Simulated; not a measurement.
# Ce4N2Cl6, PBE: a self-consistent calculation at fixed positions

Program: an electronic-structure code (development build), plane waves with its own PAW datasets. The cell is strained, with displaced atoms. It was generated, and needn't be a real material.

## Input

Lengths are in Å, energies in eV and positions fractional. Keys for the starting density, mixing and convergence are left out.

```yaml
crystal:
  lattice:
    - [-0.054614, 0.019596, 6.151698]
    - [6.700638, -3.361376, 3.004356]
    - [6.926416, 3.699271, -3.12535]
  atoms:
    - { symbol: Ce, position: [0.220883, 0.908022, 0.281328] }
    - { symbol: Ce, position: [0.799606, 0.089024, 0.695306] }
    - { symbol: Ce, position: [0.3193, 0.255022, 0.903299] }
    - { symbol: Ce, position: [0.645067, 0.73644, 0.074716] }
    - { symbol: "N", position: [0.257807, 0.997653, 0.008803] }
    - { symbol: "N", position: [0.768707, 0.003438, 0.008835] }
    - { symbol: Cl, position: [0.735735, 0.507292, 0.502371] }
    - { symbol: Cl, position: [0.189828, 0.528656, 0.469684] }
    - { symbol: Cl, position: [0.339201, 0.990094, 0.60564] }
    - { symbol: Cl, position: [0.651483, 0.023407, 0.38739] }
    - { symbol: Cl, position: [0.177991, 0.609913, 0.996528] }
    - { symbol: Cl, position: [0.825437, 0.403525, 0.014123] }
kpoints:
  mp_grid: { grid: [4, 3, 3], shift: [0.0, 0.0, 0.0] }
magnetization:
  spin_polarized: false
scf:
  occupations: { method: fermi_dirac }
  lower_state_search: "off"
hamiltonian:
  pseudopotentials: { kind: paw }
  xc: pbe
basis:
  ecutwfc: 420
```

## Result

- Free energy: -33570.3927 eV per cell, -2797.5327 eV per atom (its zero depends on the PAW datasets)
- Energy extrapolated to zero smearing: -33569.7680 eV per cell
- Valence electrons: 100
- k-points at the start of the run: 19
- Spin: not polarised

Electrons near each atom are the smooth valence density's integral over a sphere (radii in Å: Ce 1.40, N 1.02, Cl 1.28). The spheres may overlap, only waves up to 11 Å⁻¹ are summed, and the values aren't ionic charges.

| Atom | Electrons |
|---|---|
| Ce 1 | 9.35 |
| Ce 2 | 9.25 |
| Ce 3 | 9.46 |
| Ce 4 | 9.39 |
| N 5 | 4.96 |
| N 6 | 4.76 |
| Cl 7 | 6.29 |
| Cl 8 | 6.25 |
| Cl 9 | 6.23 |
| Cl 10 | 6.26 |
| Cl 11 | 6.21 |
| Cl 12 | 6.23 |

Long-wave Fourier components of the smooth valence density, as its integral over the cell times exp(-iG·r), in electrons:

| h k l | d, Å | Re | Im |
|---|---|---|---|
| 0 1 1 | 6.807 | 15.8 | 1.39 |
| 0 0 1 | 6.407 | 11.5 | -1.49 |
| 0 1 0 | 6.155 | 14.4 | 1.36 |
| 1 0 -1 | 5.644 | 2.98 | -2.65 |
| 1 1 0 | 5.568 | -5.23 | -2.80 |
| 1 0 0 | 4.658 | -3.58 | -1.03 |
| 1 1 -1 | 4.626 | 1.37 | -1.39 |
| 1 0 -2 | 3.910 | -12.5 | 2.36 |
| 0 1 2 | 3.908 | -7.96 | -0.84 |
| 1 1 1 | 3.878 | -11.8 | -2.66 |
| 1 -1 -1 | 3.811 | 12.2 | -2.09 |
| 1 2 0 | 3.747 | 10.3 | 1.50 |
| 0 2 1 | 3.737 | -7.56 | 0.41 |
| 1 -1 -2 | 3.683 | -4.44 | -0.02 |

This state isn't known to be the ground state.
